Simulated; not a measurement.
# Li4Cr2Cl7O, r2SCAN: a self-consistent calculation at fixed positions

Program: an electronic-structure code (development build), plane waves with its own PAW datasets. The cell is a crystal's, with a point defect. It was generated, and needn't be a real material.

## Input

Lengths are in Å, energies in eV and positions fractional. Keys for the starting density, mixing and convergence are left out.

```yaml
crystal:
  lattice:
    - [-7.132485, -0.004028, 0.016965]
    - [3.250016, -3.555124, 4.800514]
    - [-3.273192, 3.63238, 4.873297]
  atoms:
    - { symbol: Li, position: [0.773259, 0.83553, 0.792312] }
    - { symbol: Li, position: [0.230347, 0.190573, 0.20189] }
    - { symbol: Li, position: [0.979149, 0.483145, 0.510578] }
    - { symbol: Li, position: [0.522423, 0.512997, 0.496787] }
    - { symbol: Cr, position: [0.485806, 0.005558, 0.508654] }
    - { symbol: Cr, position: [0.017521, 0.508976, 0.990303] }
    - { symbol: Cl, position: [0.993637, 0.27285, 0.761921] }
    - { symbol: Cl, position: [0.514175, 0.762228, 0.249761] }
    - { symbol: Cl, position: [0.966332, 0.713807, 0.263209] }
    - { symbol: O, position: [0.508807, 0.235419, 0.724832] }
    - { symbol: Cl, position: [0.982562, 0.254657, 0.275002] }
    - { symbol: Cl, position: [0.524818, 0.264837, 0.252546] }
    - { symbol: Cl, position: [0.017572, 0.719141, 0.74646] }
    - { symbol: Cl, position: [0.493496, 0.751238, 0.726977] }
kpoints:
  mp_grid: { grid: [4, 3, 3], shift: [0.0, 0.5, 0.5] }
magnetization:
  spin_polarized: false
scf:
  occupations: { method: fermi_dirac, width: 0.0241 }
  lower_state_search: "off"
hamiltonian:
  pseudopotentials: { kind: paw }
  xc: r2scan
total_charge: 1
basis:
  ecutwfc: 500
```

## Result

- Free energy: -15757.3468 eV per cell, -1125.5248 eV per atom (its zero depends on the PAW datasets)
- Energy extrapolated to zero smearing: -15757.3272 eV per cell
- Valence electrons: 94
- k-points at the start of the run: 19
- Spin: not polarised

Electrons near each atom are the smooth valence density's integral over a sphere (radii in Å: Li 1.40, Cr 1.40, Cl 1.28, O 0.95). The spheres may overlap, only waves up to 11 Å⁻¹ are summed, and the values aren't ionic charges.

| Atom | Electrons |
|---|---|
| Li 1 | 3.14 |
| Li 2 | 3.56 |
| Li 3 | 3.06 |
| Li 4 | 2.95 |
| Cr 5 | 13.06 |
| Cr 6 | 13.31 |
| Cl 7 | 6.28 |
| Cl 8 | 6.22 |
| Cl 9 | 6.27 |
| O 10 | 5.37 |
| Cl 11 | 6.36 |
| Cl 12 | 6.31 |
| Cl 13 | 6.37 |
| Cl 14 | 6.34 |

Long-wave Fourier components of the smooth valence density, as its integral over the cell times exp(-iG·r), in electrons:

| h k l | d, Å | Re | Im |
|---|---|---|---|
| 0 0 1 | 5.815 | -6.36 | 1.24 |
| 1 0 1 | 5.744 | 24.2 | -0.47 |
| 0 1 0 | 5.727 | -5.67 | -0.02 |
| 1 -1 0 | 5.710 | -24.7 | -0.38 |
| 1 0 0 | 5.284 | 0.55 | 1.11 |
| 1 -1 1 | 4.852 | -0.13 | -1.61 |
| 0 1 1 | 4.836 | -21.4 | 1.41 |
| 0 1 -1 | 3.595 | -12.8 | 0.68 |
| 1 -1 -1 | 3.580 | 1.94 | 5.95 |
| 1 1 1 | 3.555 | -3.99 | 2.08 |
| 2 -1 1 | 3.553 | -21.1 | -2.83 |
| 1 0 2 | 3.451 | -2.22 | 3.35 |
| 1 -2 0 | 3.400 | 4.32 | -0.91 |
| 1 0 -1 | 3.155 | 21.0 | -0.48 |

This state isn't known to be the ground state.
